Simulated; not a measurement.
# Ti4O12Ca4, PBE +U: a self-consistent calculation at fixed positions

Program: an electronic-structure code (development build), plane waves with its own PAW datasets. The cell is a crystal's, with a point defect. It was generated, and needn't be a real material.

## Input

Lengths are in Å, energies in eV and positions fractional. Keys for the starting density, mixing and convergence are left out.

```yaml
crystal:
  lattice:
    - [3.8307701, 3.8307701, 0.0]
    - [-3.8307701, 3.8307701, 0.0]
    - [0.0, 0.0, 7.6615402]
  atoms:
    - { symbol: Ti, position: [0.0, 0.0, 0.0], spin: 1.0 }
    - { symbol: Ti, position: [0.0, 0.0, 0.5] }
    - { symbol: Ti, position: [0.5, 0.5, 0.0] }
    - { symbol: Ti, position: [0.5, 0.5, 0.5] }
    - { symbol: O, position: [0.262570896, 0.737429104, 0.0] }
    - { symbol: O, position: [0.25, 0.75, 0.5] }
    - { symbol: O, position: [0.737429104, 0.262570896, 0.0] }
    - { symbol: O, position: [0.75, 0.25, 0.5] }
    - { symbol: O, position: [0.262570896, 0.262570896, 0.0] }
    - { symbol: O, position: [0.25, 0.25, 0.5] }
    - { symbol: O, position: [0.737429104, 0.737429104, 0.0] }
    - { symbol: O, position: [0.75, 0.75, 0.5] }
    - { symbol: O, position: [0.0, 0.0, 0.262570896] }
    - { symbol: O, position: [0.0, 0.0, 0.737429104] }
    - { symbol: O, position: [0.5, 0.5, 0.25] }
    - { symbol: O, position: [0.5, 0.5, 0.75] }
    - { symbol: Ca, position: [0.5, 0.0, 0.25] }
    - { symbol: Ca, position: [0.5, 0.0, 0.75] }
    - { symbol: Ca, position: [0.0, 0.5, 0.25] }
    - { symbol: Ca, position: [0.0, 0.5, 0.75] }
kpoints:
  mp_grid: { grid: [4, 4, 3], shift: [0.5, 0.5, 0.5] }
magnetization:
  spin_polarized: true
scf:
  occupations: { method: gaussian, width: 0.0564 }
hamiltonian:
  pseudopotentials: { kind: paw }
  xc: pbe
  hubbard:
    projectors: all-electron-ortho-atomic
    sites: [{ species: Ti, l: d, u_eff: 4.23 }]
basis:
  ecutwfc: 420
total_charge: -1
```

## Result

- Free energy: -24079.0507 eV per cell, -1203.9525 eV per atom (its zero depends on the PAW datasets)
- Energy extrapolated to zero smearing: -24079.0507 eV per cell
- Valence electrons: 161
- k-points at the start of the run: 24 (the crystal's symmetry wasn't imposed)
- Spin: collinear
- Total spin moment of the cell: about 1.1 μB

Electrons near each atom are the smooth valence density's integral over a sphere (radii in Å: Ti 1.40, O 0.95, Ca 1.40). The spheres may overlap, only waves up to 11 Å⁻¹ are summed, and the values aren't ionic charges. The spin moments are the program's own, from other spheres that don't overlap.

| Atom | Electrons | Spin moment, μB |
|---|---|---|
| Ti 1 | 11.73 | 0.65 |
| Ti 2 | 12.82 | 0.03 |
| Ti 3 | 13.23 | 0.02 |
| Ti 4 | 12.41 | 0.01 |
| O 5 | 5.82 | -0.01 |
| O 6 | 5.81 | 0.00 |
| O 7 | 5.82 | -0.01 |
| O 8 | 5.81 | 0.00 |
| O 9 | 5.82 | -0.01 |
| O 10 | 5.81 | 0.00 |
| O 11 | 5.82 | -0.01 |
| O 12 | 5.81 | 0.00 |
| O 13 | 5.82 | -0.01 |
| O 14 | 5.82 | -0.01 |
| O 15 | 5.81 | 0.00 |
| O 16 | 5.81 | 0.00 |
| Ca 17 | 8.40 | 0.00 |
| Ca 18 | 8.40 | 0.00 |
| Ca 19 | 8.40 | 0.00 |
| Ca 20 | 8.40 | 0.00 |

Long-wave Fourier components of the smooth valence density, as its integral over the cell times exp(-iG·r), in electrons:

| h k l | d, Å | Re | Im |
|---|---|---|---|
| 0 0 1 | 7.662 | -0.82 | 0.00 |
| 0 1 0 | 5.418 | -1.73 | 0.00 |
| 1 0 0 | 5.418 | -1.69 | 0.00 |
| 0 1 1 | 4.423 | -2.51 | 0.00 |
| 0 1 -1 | 4.423 | -2.51 | 0.00 |
| 1 0 1 | 4.423 | -2.48 | 0.00 |
| 1 0 -1 | 4.423 | -2.48 | 0.00 |
| 0 0 2 | 3.831 | 27.7 | 0.00 |
| 1 1 0 | 3.831 | 27.7 | 0.00 |
| 1 -1 0 | 3.831 | 27.7 | 0.00 |
| 1 1 1 | 3.426 | -0.55 | 0.00 |
| 1 1 -1 | 3.426 | -0.55 | 0.00 |
| 1 -1 1 | 3.426 | -0.55 | 0.00 |
| 1 -1 -1 | 3.426 | -0.55 | 0.00 |

This state isn't known to be the ground state.
